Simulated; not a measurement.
# NiF6Pt, r2SCAN: a self-consistent calculation at fixed positions

Program: an electronic-structure code (development build), plane waves with its own PAW datasets. The cell is a slab in vacuum. It was generated, and needn't be a real material.

## Input

Lengths are in Å, energies in eV and positions fractional. Keys for the starting density, mixing and convergence are left out.

```yaml
crystal:
  lattice:
    - [5.325383, 0.0, 0.0]
    - [-0.127592, 5.211551, 0.0]
    - [0.0, 0.0, 19.42941932]
  atoms:
    - { symbol: Ni, position: [0.630294, 0.342064, 0.46091603], spin: 2.0 }
    - { symbol: F, position: [0.849602, 0.002268, 0.43974893] }
    - { symbol: F, position: [0.11361, 0.965171, 0.55949297] }
    - { symbol: F, position: [0.955385, 0.538409, 0.48918839] }
    - { symbol: F, position: [0.44474, 0.630776, 0.48493389] }
    - { symbol: F, position: [0.626946, 0.197103, 0.56251909] }
    - { symbol: F, position: [0.333603, 0.129401, 0.43748091] }
    - { symbol: Pt, position: [0.139565, 0.832288, 0.45967586] }
kpoints:
  mp_grid: { grid: [4, 4, 1], shift: [0.0, 0.0, 0.0] }
magnetization:
  spin_polarized: true
scf:
  occupations: { method: fermi_dirac }
hamiltonian:
  pseudopotentials: { kind: paw }
  xc: r2scan
efield:
  axis: 3
  dipole_correction: true
basis:
  ecutwfc: 500
```

## Result

- Free energy: -23232.5315 eV per cell, -2904.0664 eV per atom (its zero depends on the PAW datasets)
- Energy extrapolated to zero smearing: -23232.4673 eV per cell
- Valence electrons: 78
- k-points at the start of the run: 10
- Spin: collinear
- Total spin moment of the cell: about 2.0 μB

Electrons near each atom are the smooth valence density's integral over a sphere (radii in Å: Ni 1.38, F 0.96, Pt 1.40). The spheres may overlap, only waves up to 11 Å⁻¹ are summed, and the values aren't ionic charges. The spin moments are the program's own, from other spheres that don't overlap.

| Atom | Electrons | Spin moment, μB |
|---|---|---|
| Ni 1 | 17.26 | 1.64 |
| F 2 | 6.79 | 0.03 |
| F 3 | 6.53 | -0.15 |
| F 4 | 6.76 | 0.03 |
| F 5 | 6.74 | 0.04 |
| F 6 | 6.48 | 0.53 |
| F 7 | 6.80 | 0.03 |
| Pt 8 | 17.47 | -0.12 |

Long-wave Fourier components of the smooth valence density, as its integral over the cell times exp(-iG·r), in electrons:

| h k l | d, Å | Re | Im |
|---|---|---|---|
| 0 0 1 | 19.429 | -74.1 | -9.73 |
| 0 0 2 | 9.715 | 63.3 | 18.4 |
| 0 0 3 | 6.476 | -47.3 | -25.0 |
| 1 0 0 | 5.324 | -0.42 | -0.09 |
| 0 1 0 | 5.212 | 7.33 | -3.78 |
| 1 0 1 | 5.135 | -0.12 | 0.33 |
| 1 0 -1 | 5.135 | 1.01 | -0.30 |
| 0 1 1 | 5.034 | -5.41 | 3.20 |
| 0 1 -1 | 5.034 | -6.37 | 3.04 |
| 0 0 4 | 4.857 | 29.2 | 29.2 |
| 1 0 2 | 4.669 | 0.39 | -0.52 |
| 1 0 -2 | 4.669 | -1.38 | 0.90 |
| 0 1 2 | 4.593 | 1.08 | -1.67 |
| 0 1 -2 | 4.593 | 2.75 | -0.89 |

This state isn't known to be the ground state.
